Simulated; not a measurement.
# S8Cu4Cd2Ge2, r2SCAN: a self-consistent calculation at fixed positions

Program: an electronic-structure code (development build), plane waves with its own PAW datasets. The cell is a slab in vacuum. It was generated, and needn't be a real material.

## Input

Lengths are in Å, energies in eV and positions fractional. Keys for the starting density, mixing and convergence are left out.

```yaml
crystal:
  lattice:
    - [6.172775, 0.0, 0.0]
    - [-0.017941, 7.616479, 0.0]
    - [0.0, 0.0, 21.78635623]
  atoms:
    - { symbol: S, position: [0.333384, 0.257883, 0.59757243] }
    - { symbol: S, position: [0.853661, 0.274043, 0.39015244] }
    - { symbol: S, position: [0.360281, 0.777252, 0.58304122] }
    - { symbol: S, position: [0.899836, 0.756016, 0.39928498] }
    - { symbol: S, position: [0.875456, 0.026569, 0.57343062] }
    - { symbol: S, position: [0.336081, 0.489995, 0.44171285] }
    - { symbol: Cu, position: [0.005508, 0.274372, 0.60984756] }
    - { symbol: Cu, position: [0.529256, 0.25895, 0.40574712] }
    - { symbol: Cu, position: [0.987039, 0.718358, 0.58949916] }
    - { symbol: Cu, position: [0.529274, 0.729255, 0.39843874] }
    - { symbol: S, position: [0.408861, 0.997487, 0.45387475] }
    - { symbol: S, position: [0.876621, 0.459854, 0.53921693] }
    - { symbol: Cd, position: [0.003239, 0.013476, 0.46027567] }
    - { symbol: Cd, position: [0.506651, 0.498454, 0.54175733] }
    - { symbol: Ge, position: [0.520867, 0.007847, 0.54720046] }
    - { symbol: Ge, position: [0.000634, 0.508001, 0.44390184] }
kpoints:
  mp_grid: { grid: [3, 3, 1], shift: [0.5, 0.0, 0.0] }
magnetization:
  spin_polarized: false
scf:
  occupations: { method: methfessel_paxton, width: 0.1629 }
  lower_state_search: "off"
hamiltonian:
  pseudopotentials: { kind: paw }
  xc: r2scan
efield:
  axis: 3
  dipole_correction: true
  amplitude: -0.085
basis:
  ecutwfc: 500
```

## Result

- Free energy: -58916.6719 eV per cell, -3682.2920 eV per atom (its zero depends on the PAW datasets)
- Energy extrapolated to zero smearing: -58916.6719 eV per cell
- Valence electrons: 192
- k-points at the start of the run: 5
- Spin: not polarised

Electrons near each atom are the smooth valence density's integral over a sphere (radii in Å: S 1.32, Cu 1.40, Cd 1.40, Ge 1.40). The spheres may overlap, only waves up to 11 Å⁻¹ are summed, and the values aren't ionic charges.

| Atom | Electrons |
|---|---|
| S 1 | 5.53 |
| S 2 | 5.50 |
| S 3 | 5.49 |
| S 4 | 5.43 |
| S 5 | 5.44 |
| S 6 | 5.68 |
| Cu 7 | 18.92 |
| Cu 8 | 18.85 |
| Cu 9 | 18.34 |
| Cu 10 | 18.36 |
| S 11 | 5.52 |
| S 12 | 5.60 |
| Cd 13 | 18.75 |
| Cd 14 | 19.02 |
| Ge 15 | 13.30 |
| Ge 16 | 13.44 |

Long-wave Fourier components of the smooth valence density, as its integral over the cell times exp(-iG·r), in electrons:

| h k l | d, Å | Re | Im |
|---|---|---|---|
| 0 0 1 | 21.786 | -167 | -0.80 |
| 0 0 2 | 10.893 | 104 | 1.12 |
| 0 1 0 | 7.617 | -9.60 | -4.50 |
| 0 0 3 | 7.262 | -25.4 | -0.79 |
| 0 1 1 | 7.190 | 11.0 | 2.28 |
| 0 1 -1 | 7.190 | 4.27 | 3.51 |
| 0 1 2 | 6.242 | -6.08 | 2.49 |
| 0 1 -2 | 6.242 | 0.82 | -1.06 |
| 1 0 0 | 6.173 | 2.21 | 7.90 |
| 1 0 1 | 5.939 | 5.65 | 14.3 |
| 1 0 -1 | 5.939 | -7.57 | -26.9 |
| 0 0 4 | 5.447 | -39.6 | -0.05 |
| 1 0 2 | 5.370 | -10.9 | -27.2 |
| 1 0 -2 | 5.370 | 7.08 | 31.8 |

This state isn't known to be the ground state.
